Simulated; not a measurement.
# DyS, PBE +U with spin-orbit coupling: a self-consistent calculation at fixed positions

Program: an electronic-structure code (development build), plane waves with its own PAW datasets. The cell is a known structure type with other elements put in, at an estimated volume. It was generated, and needn't be a real material.

## Input

Lengths are in Å, energies in eV and positions fractional. Keys for the starting density, mixing and convergence are left out.

```yaml
crystal:
  lattice:
    - [0.0, 2.92073723, 2.92073723]
    - [2.92073723, 0.0, 2.92073723]
    - [2.92073723, 2.92073723, 0.0]
  atoms:
    - { symbol: Dy, position: [0.0, 0.0, 0.0] }
    - { symbol: S, position: [0.5, 0.5, 0.5] }
kpoints:
  mp_grid: { grid: [5, 5, 5], shift: [0.0, 0.0, 0.0] }
magnetization:
  noncollinear: true
  spin_orbit: true
scf:
  occupations: { method: fermi_dirac }
hamiltonian:
  pseudopotentials: { kind: paw_fr }
  xc: pbe
  hubbard:
    projectors: all-electron-ortho-atomic
    sites: [{ species: Dy, l: f, u_eff: 3.16 }]
basis:
  ecutwfc: 420
```

## Result

- Free energy: -11520.3491 eV per cell, -5760.1745 eV per atom (its zero depends on the PAW datasets)
- Energy extrapolated to zero smearing: -11520.3281 eV per cell
- Valence electrons: 26
- k-points at the start of the run: 10
- Spin: spinor wavefunctions, with every site's spin moment under 0.01 μB

Electrons near each atom are the smooth valence density's integral over a sphere (radii in Å: Dy 1.40, S 1.32). The spheres may overlap, only waves up to 11 Å⁻¹ are summed, and the values aren't ionic charges.

| Atom | Electrons |
|---|---|
| Dy 1 | 17.89 |
| S 2 | 5.39 |

Eigenvalues of the Hubbard occupation matrices (spin and orbital together):

- Dy 1 4f: 0.00 0.00 0.00 0.00 0.97 0.97 0.97 0.97 0.99 0.99 0.99 0.99 1.00 1.00

Long-wave Fourier components of the smooth valence density, as its integral over the cell times exp(-iG·r), in electrons:

| h k l | d, Å | Re | Im |
|---|---|---|---|
| 0 0 1 | 3.373 | 10.5 | 0.00 |
| 0 1 0 | 3.373 | 10.5 | 0.00 |
| 1 0 0 | 3.373 | 10.5 | 0.00 |
| 1 1 1 | 3.373 | 10.5 | 0.00 |
| 0 1 1 | 2.921 | 15.1 | 0.00 |
| 1 0 1 | 2.921 | 15.1 | 0.00 |
| 1 1 0 | 2.921 | 15.1 | 0.00 |
| 1 2 1 | 2.065 | 10.0 | 0.00 |
| 2 1 1 | 2.065 | 10.0 | 0.00 |
| 0 1 -1 | 2.065 | 10.0 | 0.00 |
| 1 0 -1 | 2.065 | 10.0 | 0.00 |
| 1 1 2 | 2.065 | 10.0 | 0.00 |
| 1 -1 0 | 2.065 | 10.0 | 0.00 |
| 0 1 2 | 1.761 | 7.07 | 0.00 |

A later search on this cell and these settings reached a state 1429 meV per atom lower, so the state above isn't the ground state. An open f shell has many self-consistent states, and a run often ends in a higher one.
